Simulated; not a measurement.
# Co4Hg3Cu, r2SCAN: a self-consistent calculation at fixed positions

Program: an electronic-structure code (development build), plane waves with its own PAW datasets. The cell is a crystal's, with a point defect. It was generated, and needn't be a real material.

## Input

Lengths are in Å, energies in eV and positions fractional. Keys for the starting density, mixing and convergence are left out.

```yaml
crystal:
  lattice:
    - [4.037903, 0.025825, -0.00709]
    - [0.02055, 4.036627, 3.055219]
    - [-0.0311, -4.022132, 3.035738]
  atoms:
    - { symbol: Co, position: [0.032219, 0.510566, 0.038921] }
    - { symbol: Co, position: [0.020885, 0.976952, 0.499672] }
    - { symbol: Co, position: [0.486744, 0.257667, 0.240369] }
    - { symbol: Co, position: [0.494588, 0.753079, 0.714291] }
    - { symbol: Hg, position: [0.034094, 0.023881, 0.953715] }
    - { symbol: Hg, position: [0.031342, 0.534349, 0.494452] }
    - { symbol: Hg, position: [0.444466, 0.766657, 0.251214] }
    - { symbol: Cu, position: [0.506451, 0.289764, 0.769655] }
kpoints:
  mp_grid: { grid: [5, 4, 4], shift: [0.0, 0.0, 0.5] }
magnetization:
  spin_polarized: false
scf:
  occupations: { method: cold, width: 0.1303 }
  lower_state_search: "off"
hamiltonian:
  pseudopotentials: { kind: paw }
  xc: r2scan
basis:
  ecutwfc: 500
```

## Result

- Free energy: -68629.6504 eV per cell, -8578.7063 eV per atom (its zero depends on the PAW datasets)
- Energy extrapolated to zero smearing: -68629.6589 eV per cell
- Valence electrons: 147
- k-points at the start of the run: 40
- Spin: not polarised

Electrons near each atom are the smooth valence density's integral over a sphere (radii in Å: Co 1.39, Hg 1.40, Cu 1.40). The spheres may overlap, only waves up to 11 Å⁻¹ are summed, and the values aren't ionic charges.

| Atom | Electrons |
|---|---|
| Co 1 | 17.46 |
| Co 2 | 17.56 |
| Co 3 | 17.01 |
| Co 4 | 17.31 |
| Hg 5 | 19.26 |
| Hg 6 | 19.41 |
| Hg 7 | 19.47 |
| Cu 8 | 18.85 |

Long-wave Fourier components of the smooth valence density, as its integral over the cell times exp(-iG·r), in electrons:

| h k l | d, Å | Re | Im |
|---|---|---|---|
| 0 1 0 | 4.870 | -2.85 | 4.12 |
| 0 0 1 | 4.848 | -1.59 | 0.57 |
| 1 0 0 | 4.038 | -1.16 | -17.2 |
| 0 1 -1 | 4.029 | -2.97 | -16.3 |
| 1 0 -1 | 3.119 | 4.85 | 1.51 |
| 1 1 0 | 3.116 | 7.81 | 5.91 |
| 1 -1 0 | 3.101 | -1.92 | -5.69 |
| 1 0 1 | 3.087 | -6.27 | -3.15 |
| 0 1 1 | 3.045 | 1.14 | -8.02 |
| 1 1 -1 | 2.870 | -3.14 | -8.89 |
| 1 -1 1 | 2.834 | 1.22 | 11.9 |
| 0 2 -1 | 2.462 | 3.70 | -1.14 |
| 0 1 -2 | 2.453 | -5.37 | -3.02 |
| 1 -1 -1 | 2.436 | -1.48 | -11.7 |

This state isn't known to be the ground state.
